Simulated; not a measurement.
# Ag2S4Fe2, r2SCAN: a self-consistent calculation at fixed positions

Program: an electronic-structure code (development build), plane waves with its own PAW datasets. The cell is strained, with displaced atoms. It was generated, and needn't be a real material.

## Input

Lengths are in Å, energies in eV and positions fractional. Keys for the starting density, mixing and convergence are left out.

```yaml
crystal:
  lattice:
    - [0.033615, 5.649742, -0.018716]
    - [5.572163, 0.033615, 0.080045]
    - [2.730056, 2.858708, -5.107104]
  atoms:
    - { symbol: Ag, position: [0.997788, 0.998844, 0.993957] }
    - { symbol: Ag, position: [0.745977, 0.256139, 0.501624] }
    - { symbol: S, position: [0.375539, 0.415317, 0.747856] }
    - { symbol: S, position: [0.587685, 0.129012, 0.241736] }
    - { symbol: S, position: [0.877179, 0.831646, 0.745222] }
    - { symbol: S, position: [0.16656, 0.630075, 0.235917] }
    - { symbol: Fe, position: [0.509191, 0.499508, 0.989951] }
    - { symbol: Fe, position: [0.243949, 0.741505, 0.502965] }
kpoints:
  mp_grid: { grid: [4, 4, 4], shift: [0.5, 0.5, 0.0] }
magnetization:
  spin_polarized: false
scf:
  occupations: { method: fermi_dirac, width: 0.1039 }
  lower_state_search: "off"
hamiltonian:
  pseudopotentials: { kind: paw }
  xc: r2scan
basis:
  ecutwfc: 500
```

## Result

- Free energy: -27803.2879 eV per cell, -3475.4110 eV per atom (its zero depends on the PAW datasets)
- Energy extrapolated to zero smearing: -27803.1697 eV per cell
- Valence electrons: 94
- k-points at the start of the run: 32
- Spin: not polarised

Electrons near each atom are the smooth valence density's integral over a sphere (radii in Å: Ag 1.40, S 1.32, Fe 1.40). The spheres may overlap, only waves up to 11 Å⁻¹ are summed, and the values aren't ionic charges.

| Atom | Electrons |
|---|---|
| Ag 1 | 18.10 |
| Ag 2 | 18.07 |
| S 3 | 5.48 |
| S 4 | 5.42 |
| S 5 | 5.48 |
| S 6 | 5.43 |
| Fe 7 | 15.92 |
| Fe 8 | 15.84 |

Long-wave Fourier components of the smooth valence density, as its integral over the cell times exp(-iG·r), in electrons:

| h k l | d, Å | Re | Im |
|---|---|---|---|
| 0 0 1 | 5.136 | 0.40 | 1.93 |
| 1 0 1 | 4.965 | 0.65 | -0.14 |
| 0 1 0 | 4.956 | -0.77 | -0.53 |
| 1 0 0 | 4.936 | 0.83 | 1.69 |
| 0 1 1 | 4.839 | 1.76 | 0.37 |
| 1 1 1 | 3.991 | 0.08 | 0.43 |
| 1 -1 0 | 3.943 | -0.05 | -1.68 |
| 1 1 0 | 3.175 | 49.8 | 11.6 |
| 1 -1 1 | 3.166 | 49.1 | 11.9 |
| 1 1 2 | 3.128 | 49.9 | -8.48 |
| 1 -1 -1 | 3.090 | 48.3 | -11.3 |
| 0 1 -1 | 2.955 | 3.29 | 2.53 |
| 1 0 2 | 2.937 | 1.83 | 2.37 |
| 1 0 -1 | 2.919 | 1.86 | -1.20 |

This state isn't known to be the ground state.
